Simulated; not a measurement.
# OSi2, PBE: a self-consistent calculation at fixed positions

Program: an electronic-structure code (development build), plane waves with its own PAW datasets. The cell is a known structure type with other elements put in, then strained and with its atoms displaced. It was generated, and needn't be a real material.

## Input

Lengths are in Å, energies in eV and positions fractional. Keys for the starting density, mixing and convergence are left out.

```yaml
crystal:
  lattice:
    - [0.019889, 3.098556, -0.038939]
    - [3.052616, 0.019889, -0.018757]
    - [1.559261, 1.606987, -3.700885]
  atoms:
    - { symbol: O, position: [0.009718, 0.003303, 0.022388] }
    - { symbol: Si, position: [0.339566, 0.374351, 0.305905] }
    - { symbol: Si, position: [0.667549, 0.709637, 0.660704] }
kpoints:
  mp_grid: { grid: [6, 6, 5], shift: [0.0, 0.0, 0.5] }
magnetization:
  spin_polarized: false
scf:
  occupations: { method: fermi_dirac }
  lower_state_search: "off"
hamiltonian:
  pseudopotentials: { kind: paw }
  xc: pbe
basis:
  ecutwfc: 420
```

## Result

- Free energy: -1835.9574 eV per cell, -611.9858 eV per atom (its zero depends on the PAW datasets)
- Energy extrapolated to zero smearing: -1835.9422 eV per cell
- Valence electrons: 14
- k-points at the start of the run: 92
- Spin: not polarised

Electrons near each atom are the smooth valence density's integral over a sphere (radii in Å: O 0.95, Si 1.40). The spheres may overlap, only waves up to 11 Å⁻¹ are summed, and the values aren't ionic charges.

| Atom | Electrons |
|---|---|
| O 1 | 5.53 |
| Si 2 | 3.44 |
| Si 3 | 3.42 |

Long-wave Fourier components of the smooth valence density, as its integral over the cell times exp(-iG·r), in electrons:

| h k l | d, Å | Re | Im |
|---|---|---|---|
| 0 0 1 | 3.671 | 3.38 | -0.80 |
| 1 0 1 | 2.880 | 3.20 | -0.91 |
| 0 1 1 | 2.831 | 3.21 | -0.53 |
| 1 0 0 | 2.828 | 3.37 | -0.23 |
| 0 1 0 | 2.806 | 3.42 | 0.10 |
| 1 1 1 | 2.188 | 3.68 | -0.82 |
| 1 -1 0 | 2.160 | 3.64 | -0.06 |
| 1 0 2 | 1.944 | 2.63 | -1.00 |
| 0 1 2 | 1.921 | 2.59 | -0.85 |
| 1 1 2 | 1.902 | 2.73 | -1.00 |
| 0 1 -1 | 1.898 | 2.58 | 0.41 |
| 1 0 -1 | 1.897 | 2.59 | 0.26 |
| 1 -1 1 | 1.869 | 2.82 | -0.46 |
| 1 1 0 | 1.858 | 2.82 | -0.27 |

This state isn't known to be the ground state.
